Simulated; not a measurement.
# LuTl3, PBE: a self-consistent calculation at fixed positions

Program: an electronic-structure code (development build), plane waves with its own PAW datasets. The cell is a slab in vacuum. It was generated, and needn't be a real material.

## Input

Lengths are in Å, energies in eV and positions fractional. Keys for the starting density, mixing and convergence are left out.

```yaml
crystal:
  lattice:
    - [6.51505, 0.0, 0.0]
    - [0.097726, -4.462919, 0.0]
    - [0.0, 0.0, 18.68670417]
  atoms:
    - { symbol: Lu, position: [0.664607, 0.000757, 0.54452229] }
    - { symbol: Tl, position: [0.369779, 0.520297, 0.46118908] }
    - { symbol: Tl, position: [0.147217, 0.926621, 0.54513113] }
    - { symbol: Tl, position: [0.872773, 0.511549, 0.45486887] }
kpoints:
  mp_grid: { grid: [3, 4, 1], shift: [0.0, 0.5, 0.0] }
magnetization:
  spin_polarized: false
scf:
  occupations: { method: gaussian, width: 0.0453 }
  lower_state_search: "off"
hamiltonian:
  pseudopotentials: { kind: paw }
  xc: pbe
efield:
  axis: 3
  dipole_correction: true
basis:
  ecutwfc: 420
```

## Result

- Free energy: -49062.3404 eV per cell, -12265.5851 eV per atom (its zero depends on the PAW datasets)
- Energy extrapolated to zero smearing: -49062.3394 eV per cell
- Valence electrons: 64
- k-points at the start of the run: 6
- Spin: not polarised

Electrons near each atom are the smooth valence density's integral over a sphere (radii in Å: Lu 1.40, Tl 1.40). The spheres may overlap, only waves up to 11 Å⁻¹ are summed, and the values aren't ionic charges.

| Atom | Electrons |
|---|---|
| Lu 1 | 22.71 |
| Tl 2 | 11.29 |
| Tl 3 | 11.33 |
| Tl 4 | 11.29 |

Long-wave Fourier components of the smooth valence density, as its integral over the cell times exp(-iG·r), in electrons:

| h k l | d, Å | Re | Im |
|---|---|---|---|
| 0 0 1 | 18.687 | -60.6 | 3.70 |
| 0 0 2 | 9.343 | 51.2 | -6.91 |
| 1 0 0 | 6.513 | -4.57 | 10.2 |
| 0 0 3 | 6.229 | -37.8 | 9.30 |
| 1 0 1 | 6.151 | 1.99 | -11.3 |
| 1 0 -1 | 6.151 | 7.00 | -8.16 |
| 1 0 2 | 5.343 | 0.61 | 11.3 |
| 1 0 -2 | 5.343 | -9.07 | 5.34 |
| 0 0 4 | 4.672 | 23.0 | -10.7 |
| 1 0 3 | 4.502 | -3.09 | -10.3 |
| 1 0 -3 | 4.502 | 10.6 | -2.11 |
| 0 1 0 | 4.463 | 10.0 | 5.97 |
| 0 1 1 | 4.341 | -10.2 | 6.94 |
| 0 1 -1 | 4.341 | -8.86 | -18.3 |

This state isn't known to be the ground state.
